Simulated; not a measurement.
# PF, HSE06: a self-consistent calculation at fixed positions

Program: an electronic-structure code (development build), plane waves with its own PAW datasets. The cell is a known structure type with other elements put in, then strained and with its atoms displaced. It was generated, and needn't be a real material.

## Input

Lengths are in Å, energies in eV and positions fractional. Keys for the starting density, mixing and convergence are left out.

```yaml
crystal:
  lattice:
    - [-0.024671, 2.274379, 2.291492]
    - [2.281795, -0.016986, 2.283807]
    - [2.29598, 2.280879, -0.031171]
  atoms:
    - { symbol: P, position: [0.988556, 0.991916, 0.011128] }
    - { symbol: F, position: [0.502093, 0.504806, 0.4888] }
kpoints:
  mp_grid: { grid: [4, 4, 4], shift: [0, 0, 0] }
magnetization:
  spin_polarized: false
scf:
  occupations: { method: cold, width: 0.0151 }
hamiltonian:
  pseudopotentials: { kind: paw }
  xc: hse06
basis:
  ecutwfc: 420
```

## Result

The hybrid ran on the mesh above. Its free energy and density were then corrected to a 7×7×7 mesh, by adding the change that a PBE run showed between the two meshes.

- Free energy: -1559.3594 eV per cell, -779.6797 eV per atom (its zero depends on the PAW datasets)
- Valence electrons: 12
- k-points at the start of the run: 36
- Spin: not polarised

Electrons near each atom are the smooth valence density's integral over a sphere (radii in Å: P 1.39, F 0.96). The spheres may overlap, only waves up to 11 Å⁻¹ are summed, and the values aren't ionic charges.

| Atom | Electrons |
|---|---|
| P 1 | 3.93 |
| F 2 | 6.70 |

Long-wave Fourier components of the smooth valence density, as its integral over the cell times exp(-iG·r), in electrons:

| h k l | d, Å | Re | Im |
|---|---|---|---|
| 0 0 1 | 2.672 | -3.84 | -0.42 |
| 1 0 0 | 2.662 | -3.86 | 0.14 |
| 0 1 0 | 2.650 | -3.88 | 0.20 |
| 1 1 1 | 2.624 | -3.90 | -0.08 |
| 1 1 0 | 2.303 | 5.21 | -0.12 |
| 0 1 1 | 2.301 | 5.21 | 0.17 |
| 1 0 1 | 2.286 | 5.19 | 0.26 |
| 1 0 -1 | 1.642 | 3.05 | -0.27 |
| 0 1 -1 | 1.631 | 3.00 | -0.32 |
| 1 -1 0 | 1.625 | 2.99 | 0.05 |
| 1 1 2 | 1.618 | 2.94 | 0.30 |
| 1 2 1 | 1.614 | 2.92 | -0.02 |
| 2 1 1 | 1.614 | 2.94 | 0.03 |
| 1 1 -1 | 1.397 | -2.46 | 0.23 |

This state isn't known to be the ground state.
